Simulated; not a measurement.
# K2La2Si2O8, a composed functional: a self-consistent calculation at fixed positions

Program: an electronic-structure code (development build), plane waves with its own PAW datasets. The cell is a known structure type with other elements put in, at an estimated volume. It was generated, and needn't be a real material.

## Input

Lengths are in Å, energies in eV and positions fractional. Keys for the starting density, mixing and convergence are left out.

```yaml
crystal:
  lattice:
    - [3.884761, 0.0, 0.0]
    - [0.0, 3.884761, 0.0]
    - [0.0, 0.0, 13.621008]
  atoms:
    - { symbol: K, position: [0.25, 0.25, 0.595] }
    - { symbol: K, position: [0.75, 0.75, 0.405] }
    - { symbol: La, position: [0.25, 0.25, 0.89446] }
    - { symbol: La, position: [0.75, 0.75, 0.10554] }
    - { symbol: Si, position: [0.75, 0.75, 0.74203] }
    - { symbol: Si, position: [0.25, 0.25, 0.25797] }
    - { symbol: O, position: [0.75, 0.25, 0.7723] }
    - { symbol: O, position: [0.25, 0.75, 0.7723] }
    - { symbol: O, position: [0.25, 0.75, 0.2277] }
    - { symbol: O, position: [0.75, 0.25, 0.2277] }
    - { symbol: O, position: [0.25, 0.25, 0.3897] }
    - { symbol: O, position: [0.75, 0.75, 0.6103] }
    - { symbol: O, position: [0.25, 0.25, 0.0681] }
    - { symbol: O, position: [0.75, 0.75, 0.9319] }
kpoints:
  mp_grid: { grid: [5, 5, 2], shift: [0.0, 0.0, 0.0] }
magnetization:
  spin_polarized: false
scf:
  occupations: { method: methfessel_paxton, width: 0.019 }
  lower_state_search: "off"
hamiltonian:
  pseudopotentials: { kind: paw }
  xc:
    exchange: { pbe: { weight: 1.0, kappa: 1.017, mu: 0.1123 } }
    correlation: { pbe: { weight: 1.0, beta: 0.088 } }
basis:
  ecutwfc: 420
```

## Result

- Free energy: -20985.9882 eV per cell, -1498.9992 eV per atom (its zero depends on the PAW datasets)
- Energy extrapolated to zero smearing: -20985.9882 eV per cell
- Valence electrons: 96
- k-points at the start of the run: 12
- Spin: not polarised

Electrons near each atom are the smooth valence density's integral over a sphere (radii in Å: K 1.40, La 1.40, Si 1.40, O 0.95). The spheres may overlap, only waves up to 11 Å⁻¹ are summed, and the values aren't ionic charges.

| Atom | Electrons |
|---|---|
| K 1 | 7.87 |
| K 2 | 7.87 |
| La 3 | 8.19 |
| La 4 | 8.19 |
| Si 5 | 4.04 |
| Si 6 | 4.04 |
| O 7 | 5.65 |
| O 8 | 5.65 |
| O 9 | 5.65 |
| O 10 | 5.65 |
| O 11 | 5.62 |
| O 12 | 5.62 |
| O 13 | 5.55 |
| O 14 | 5.55 |

Long-wave Fourier components of the smooth valence density, as its integral over the cell times exp(-iG·r), in electrons:

| h k l | d, Å | Re | Im |
|---|---|---|---|
| 0 0 1 | 13.621 | 6.52 | 0.00 |
| 0 0 2 | 6.811 | -8.25 | 0.00 |
| 0 0 3 | 4.540 | -2.11 | 0.00 |
| 0 1 1 | 3.736 | -0.06 | 0.00 |
| 0 1 -1 | 3.736 | 0.06 | 0.00 |
| 1 0 1 | 3.736 | -0.06 | 0.00 |
| 1 0 -1 | 3.736 | 0.06 | 0.00 |
| 0 0 4 | 3.405 | -9.00 | 0.00 |
| 0 1 2 | 3.374 | 1.59 | 0.00 |
| 0 1 -2 | 3.374 | -1.59 | 0.00 |
| 1 0 2 | 3.374 | 1.59 | 0.00 |
| 1 0 -2 | 3.374 | -1.59 | 0.00 |
| 0 1 3 | 2.952 | 2.01 | 0.00 |
| 0 1 -3 | 2.952 | -2.01 | 0.00 |

This state isn't known to be the ground state.
